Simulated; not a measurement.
# O10Sr2CsTa3, r2SCAN: a self-consistent calculation at fixed positions

Program: an electronic-structure code (development build), plane waves with its own PAW datasets. The cell is strained, with displaced atoms. It was generated, and needn't be a real material.

## Input

Lengths are in Å, energies in eV and positions fractional. Keys for the starting density, mixing and convergence are left out.

```yaml
crystal:
  lattice:
    - [3.8674311, -0.04951562, -0.04906228]
    - [-0.04951562, 3.8965256, -0.01255986]
    - [-0.19549287, -0.05004586, 15.51111558]
  atoms:
    - { symbol: O, position: [0.99641047, 0.49918677, 0.25772086] }
    - { symbol: O, position: [0.50520072, 0.0048008, 0.25707478] }
    - { symbol: O, position: [0.0012623, 0.4989432, 0.74287081] }
    - { symbol: O, position: [0.50044534, 0.99784238, 0.74310662] }
    - { symbol: Sr, position: [0.50021136, 0.49536065, 0.14452068] }
    - { symbol: Sr, position: [0.50244927, 0.49513156, 0.85478004] }
    - { symbol: O, position: [0.99886352, 0.00210108, 0.39575382] }
    - { symbol: O, position: [1.139e-05, 0.00142979, 0.60408762] }
    - { symbol: Cs, position: [0.49903614, 0.49641643, 0.49955567] }
    - { symbol: Ta, position: [0.99915004, 0.00206657, 0.28370308] }
    - { symbol: Ta, position: [0.99871462, 0.00457661, 0.71634365] }
    - { symbol: O, position: [0.00114973, 2.638e-05, 0.12775116] }
    - { symbol: O, position: [0.99863823, 0.99914952, 0.87233568] }
    - { symbol: O, position: [0.00300135, 0.49420142, 0.99989292] }
    - { symbol: O, position: [0.49554462, 0.00093686, 0.99841972] }
    - { symbol: Ta, position: [0.00150034, 0.00011056, 0.99983021] }
kpoints:
  mp_grid: { grid: [5, 5, 2], shift: [0.0, 0.5, 0.5] }
magnetization:
  spin_polarized: false
scf:
  occupations: { method: fermi_dirac, width: 0.0487 }
  lower_state_search: "off"
hamiltonian:
  pseudopotentials: { kind: paw }
  xc: r2scan
basis:
  ecutwfc: 500
```

## Result

- Free energy: -48339.7588 eV per cell, -3021.2349 eV per atom (its zero depends on the PAW datasets)
- Energy extrapolated to zero smearing: -48339.7588 eV per cell
- Valence electrons: 128
- k-points at the start of the run: 25
- Spin: not polarised

Electrons near each atom are the smooth valence density's integral over a sphere (radii in Å: O 0.95, Sr 1.40, Cs 1.40, Ta 1.40). The spheres may overlap, only waves up to 11 Å⁻¹ are summed, and the values aren't ionic charges.

| Atom | Electrons |
|---|---|
| O 1 | 5.85 |
| O 2 | 5.86 |
| O 3 | 5.85 |
| O 4 | 5.86 |
| Sr 5 | 8.05 |
| Sr 6 | 8.06 |
| O 7 | 5.81 |
| O 8 | 5.81 |
| Cs 9 | 6.69 |
| Ta 10 | 12.23 |
| Ta 11 | 12.21 |
| O 12 | 5.76 |
| O 13 | 5.77 |
| O 14 | 5.88 |
| O 15 | 5.89 |
| Ta 16 | 12.18 |

Long-wave Fourier components of the smooth valence density, as the integral over the cell of the density times exp(-iG·r), in electrons:

| h k l | d, Å | Re | Im |
|---|---|---|---|
| 0 0 1 | 15.507 | 20.1 | 0.07 |
| 0 0 2 | 7.754 | -15.1 | 0.24 |
| 0 0 3 | 5.169 | 12.0 | 0.07 |
| 0 1 0 | 3.896 | 28.8 | -1.28 |
| 0 0 4 | 3.877 | 24.1 | 0.10 |
| 1 0 0 | 3.866 | 28.7 | 0.17 |
| 0 1 -1 | 3.784 | 0.94 | -0.21 |
| 1 0 -1 | 3.773 | 0.56 | -0.24 |
| 0 1 1 | 3.772 | 0.71 | -0.12 |
| 1 0 1 | 3.729 | 0.93 | -0.34 |
| 1 0 -2 | 3.495 | -4.85 | -0.64 |
| 0 1 -2 | 3.491 | -5.02 | 0.09 |
| 0 1 2 | 3.471 | -5.04 | 0.25 |
| 1 0 2 | 3.425 | -5.12 | -0.73 |

This state isn't known to be the ground state.
